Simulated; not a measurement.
# Br8Ba4, PBE: a self-consistent calculation at fixed positions

Program: an electronic-structure code (development build), plane waves with its own PAW datasets. The cell is a slab in vacuum. It was generated, and needn't be a real material.

## Input

Lengths are in Å, energies in eV and positions fractional. Keys for the starting density, mixing and convergence are left out.

```yaml
crystal:
  lattice:
    - [9.449493, 0.0, 0.0]
    - [-0.013355, 7.90397, 0.0]
    - [0.0, 0.0, 20.61126814]
  atoms:
    - { symbol: Br, position: [0.827881, 0.03377, 0.5702809] }
    - { symbol: Br, position: [0.330646, 0.441738, 0.43952084] }
    - { symbol: Br, position: [0.679775, 0.548941, 0.55273691] }
    - { symbol: Br, position: [0.105343, 0.951051, 0.43342223] }
    - { symbol: Ba, position: [0.113374, 0.274468, 0.55625323] }
    - { symbol: Ba, position: [0.592484, 0.253719, 0.43877626] }
    - { symbol: Ba, position: [0.368159, 0.712798, 0.55997419] }
    - { symbol: Ba, position: [0.907143, 0.733768, 0.45235506] }
    - { symbol: Br, position: [0.400274, 0.166473, 0.56067917] }
    - { symbol: Br, position: [0.934837, 0.350987, 0.4297191] }
    - { symbol: Br, position: [0.046386, 0.615124, 0.5498292] }
    - { symbol: Br, position: [0.570569, 0.847095, 0.45442511] }
kpoints:
  mp_grid: { grid: [2, 3, 1], shift: [0.0, 0.5, 0.0] }
magnetization:
  spin_polarized: false
scf:
  occupations: { method: fermi_dirac }
hamiltonian:
  pseudopotentials: { kind: paw }
  xc: pbe
basis:
  ecutwfc: 420
efield:
  axis: 3
  dipole_correction: true
  amplitude: -0.132
```

## Result

- Free energy: -46084.1399 eV per cell, -3840.3450 eV per atom (its zero depends on the PAW datasets)
- Energy extrapolated to zero smearing: -46084.1399 eV per cell
- Valence electrons: 96
- k-points at the start of the run: 4
- Spin: not polarised

Electrons near each atom are the smooth valence density's integral over a sphere (radii in Å: Br 1.40, Ba 1.40). The spheres may overlap, only waves up to 11 Å⁻¹ are summed, and the values aren't ionic charges.

| Atom | Electrons |
|---|---|
| Br 1 | 6.05 |
| Br 2 | 6.13 |
| Br 3 | 6.09 |
| Br 4 | 6.21 |
| Ba 5 | 7.43 |
| Ba 6 | 7.34 |
| Ba 7 | 7.32 |
| Ba 8 | 7.59 |
| Br 9 | 6.15 |
| Br 10 | 6.13 |
| Br 11 | 6.32 |
| Br 12 | 6.12 |

Long-wave Fourier components of the smooth valence density, as its integral over the cell times exp(-iG·r), in electrons:

| h k l | d, Å | Re | Im |
|---|---|---|---|
| 0 0 1 | 20.611 | -87.7 | 0.08 |
| 0 0 2 | 10.306 | 65.4 | -0.16 |
| 1 0 0 | 9.450 | 4.18 | -0.59 |
| 1 0 1 | 8.590 | -1.05 | -0.32 |
| 1 0 -1 | 8.590 | -6.24 | 1.33 |
| 0 1 0 | 7.904 | -5.39 | -1.15 |
| 0 1 1 | 7.380 | 4.54 | 0.48 |
| 0 1 -1 | 7.380 | 5.89 | 0.47 |
| 1 0 2 | 6.965 | -2.55 | 0.98 |
| 1 0 -2 | 6.965 | 7.07 | -1.48 |
| 0 0 3 | 6.870 | -36.0 | 0.26 |
| 0 1 2 | 6.272 | -3.67 | 1.58 |
| 0 1 -2 | 6.272 | -5.65 | 0.93 |
| 1 -1 0 | 6.068 | 2.10 | 0.29 |

This state isn't known to be the ground state.
